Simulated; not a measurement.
# Ca2P2H4O4, a composed functional: a self-consistent calculation at fixed positions

Program: an electronic-structure code (development build), plane waves with its own PAW datasets. The cell is a known structure type with other elements put in, then strained and with its atoms displaced. It was generated, and needn't be a real material.

## Input

Lengths are in Å, energies in eV and positions fractional. Keys for the starting density, mixing and convergence are left out.

```yaml
crystal:
  lattice:
    - [-0.026097, 5.826325, 0.050157]
    - [5.114399, -2.936149, 0.016749]
    - [2.180108, -0.06876, -6.787956]
  atoms:
    - { symbol: Ca, position: [0.243462, 0.990426, 0.990432] }
    - { symbol: Ca, position: [0.766963, 0.995724, 0.013511] }
    - { symbol: P, position: [0.813676, 0.602609, 0.729065] }
    - { symbol: P, position: [0.194212, 0.384168, 0.249909] }
    - { symbol: H, position: [0.684534, 0.728957, 0.577942] }
    - { symbol: H, position: [0.977446, 0.325557, 0.407698] }
    - { symbol: H, position: [0.314447, 0.299697, 0.420278] }
    - { symbol: H, position: [0.004271, 0.675961, 0.595049] }
    - { symbol: O, position: [0.91249, 0.824649, 0.886887] }
    - { symbol: O, position: [0.099545, 0.159492, 0.125571] }
    - { symbol: O, position: [0.648864, 0.303506, 0.833124] }
    - { symbol: O, position: [0.360699, 0.692882, 0.153993] }
kpoints:
  mp_grid: { grid: [4, 4, 3], shift: [0.5, 0.0, 0.0] }
magnetization:
  spin_polarized: false
scf:
  occupations: { method: gaussian, width: 0.0515 }
  lower_state_search: "off"
hamiltonian:
  pseudopotentials: { kind: paw }
  xc: { exchange: rpw86, correlation: pbe }
total_charge: 2
basis:
  ecutwfc: 420
```

## Result

- Free energy: -7577.1993 eV per cell, -631.4333 eV per atom (its zero depends on the PAW datasets)
- Energy extrapolated to zero smearing: -7577.1993 eV per cell
- Valence electrons: 56
- k-points at the start of the run: 24
- Spin: not polarised

Electrons near each atom are the smooth valence density's integral over a sphere (radii in Å: Ca 1.40, P 1.39, H 0.66, O 0.95). The spheres may overlap, only waves up to 11 Å⁻¹ are summed, and the values aren't ionic charges.

| Atom | Electrons |
|---|---|
| Ca 1 | 9.13 |
| Ca 2 | 9.07 |
| P 3 | 6.60 |
| P 4 | 6.78 |
| H 5 | 0.66 |
| H 6 | 0.65 |
| H 7 | 0.70 |
| H 8 | 0.84 |
| O 9 | 5.78 |
| O 10 | 5.88 |
| O 11 | 5.92 |
| O 12 | 5.90 |

Long-wave Fourier components of the smooth valence density, as its integral over the cell times exp(-iG·r), in electrons:

| h k l | d, Å | Re | Im |
|---|---|---|---|
| 0 0 1 | 6.805 | 27.8 | -0.34 |
| 1 -1 0 | 5.007 | 7.64 | -0.72 |
| 1 0 0 | 4.992 | 6.78 | -0.14 |
| 0 1 0 | 4.870 | 11.0 | 0.75 |
| 0 1 1 | 4.673 | 14.9 | 0.55 |
| 1 -1 -1 | 4.401 | -13.8 | 1.22 |
| 1 0 1 | 4.319 | -12.7 | -0.65 |
| 1 0 -1 | 3.784 | 17.6 | -0.67 |
| 1 -1 1 | 3.744 | 20.0 | -1.44 |
| 0 1 -1 | 3.498 | 17.7 | 1.67 |
| 0 0 2 | 3.402 | 6.42 | -1.16 |
| 0 1 2 | 3.286 | 18.9 | 1.82 |
| 1 -1 -2 | 3.064 | -8.52 | 0.82 |
| 1 0 2 | 3.011 | -5.48 | 0.09 |

This state isn't known to be the ground state.
